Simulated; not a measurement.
# K2Ga2F8, PBE: a self-consistent calculation at fixed positions

Program: an electronic-structure code (development build), plane waves with its own PAW datasets. The cell is a known structure type with other elements put in, then strained and with its atoms displaced. It was generated, and needn't be a real material.

## Input

Lengths are in Å, energies in eV and positions fractional. Keys for the starting density, mixing and convergence are left out.

```yaml
crystal:
  lattice:
    - [5.29368, 0.083872, -0.107128]
    - [0.083872, 5.050577, -0.002063]
    - [-0.130794, -0.002518, 6.156802]
  atoms:
    - { symbol: K, position: [0.958421, 0.485003, 0.514659] }
    - { symbol: K, position: [0.488918, 0.016619, 0.516031] }
    - { symbol: Ga, position: [0.994945, 0.995402, 0.028608] }
    - { symbol: Ga, position: [0.47182, 0.491238, 0.020125] }
    - { symbol: F, position: [0.008029, 0.02744, 0.280796] }
    - { symbol: F, position: [0.55152, 0.515864, 0.695382] }
    - { symbol: F, position: [0.969191, 0.003549, 0.683274] }
    - { symbol: F, position: [0.539243, 0.505978, 0.301945] }
    - { symbol: F, position: [0.307768, 0.805801, 0.9906] }
    - { symbol: F, position: [0.174038, 0.311317, 0.974232] }
    - { symbol: F, position: [0.702129, 0.22281, 0.978551] }
    - { symbol: F, position: [0.819786, 0.668505, 0.973198] }
kpoints:
  mp_grid: { grid: [4, 4, 3], shift: [0.5, 0.5, 0.5] }
magnetization:
  spin_polarized: false
scf:
  occupations: { method: gaussian, width: 0.0299 }
  lower_state_search: "off"
hamiltonian:
  pseudopotentials: { kind: paw }
  xc: pbe
total_charge: 1
basis:
  ecutwfc: 420
```

## Result

- Free energy: -17118.4932 eV per cell, -1426.5411 eV per atom (its zero depends on the PAW datasets)
- Energy extrapolated to zero smearing: -17118.4866 eV per cell
- Valence electrons: 99
- k-points at the start of the run: 24
- Spin: not polarised

Electrons near each atom are the smooth valence density's integral over a sphere (radii in Å: K 1.40, Ga 1.40, F 0.96). The spheres may overlap, only waves up to 11 Å⁻¹ are summed, and the values aren't ionic charges.

| Atom | Electrons |
|---|---|
| K 1 | 7.83 |
| K 2 | 7.79 |
| Ga 3 | 14.08 |
| Ga 4 | 13.58 |
| F 5 | 6.88 |
| F 6 | 6.58 |
| F 7 | 6.58 |
| F 8 | 6.72 |
| F 9 | 6.78 |
| F 10 | 6.75 |
| F 11 | 6.76 |
| F 12 | 6.65 |

Long-wave Fourier components of the smooth valence density, as its integral over the cell times exp(-iG·r), in electrons:

| h k l | d, Å | Re | Im |
|---|---|---|---|
| 0 0 1 | 6.153 | 25.5 | 0.99 |
| 1 0 0 | 5.288 | 1.90 | 4.63 |
| 0 1 0 | 5.049 | -2.31 | -2.71 |
| 1 0 -1 | 4.095 | 4.44 | -3.63 |
| 1 0 1 | 3.931 | -0.71 | -4.47 |
| 0 1 1 | 3.903 | -2.45 | -0.99 |
| 0 1 -1 | 3.903 | -1.09 | 1.67 |
| 1 1 0 | 3.712 | 28.7 | -5.69 |
| 1 -1 0 | 3.594 | 26.4 | -2.33 |
| 1 1 -1 | 3.220 | 20.6 | 8.84 |
| 1 -1 -1 | 3.142 | 17.0 | 6.51 |
| 1 1 1 | 3.139 | 18.4 | -2.00 |
| 0 0 2 | 3.076 | 31.1 | -3.88 |
| 1 -1 1 | 3.066 | 16.9 | -2.15 |

This state isn't known to be the ground state.
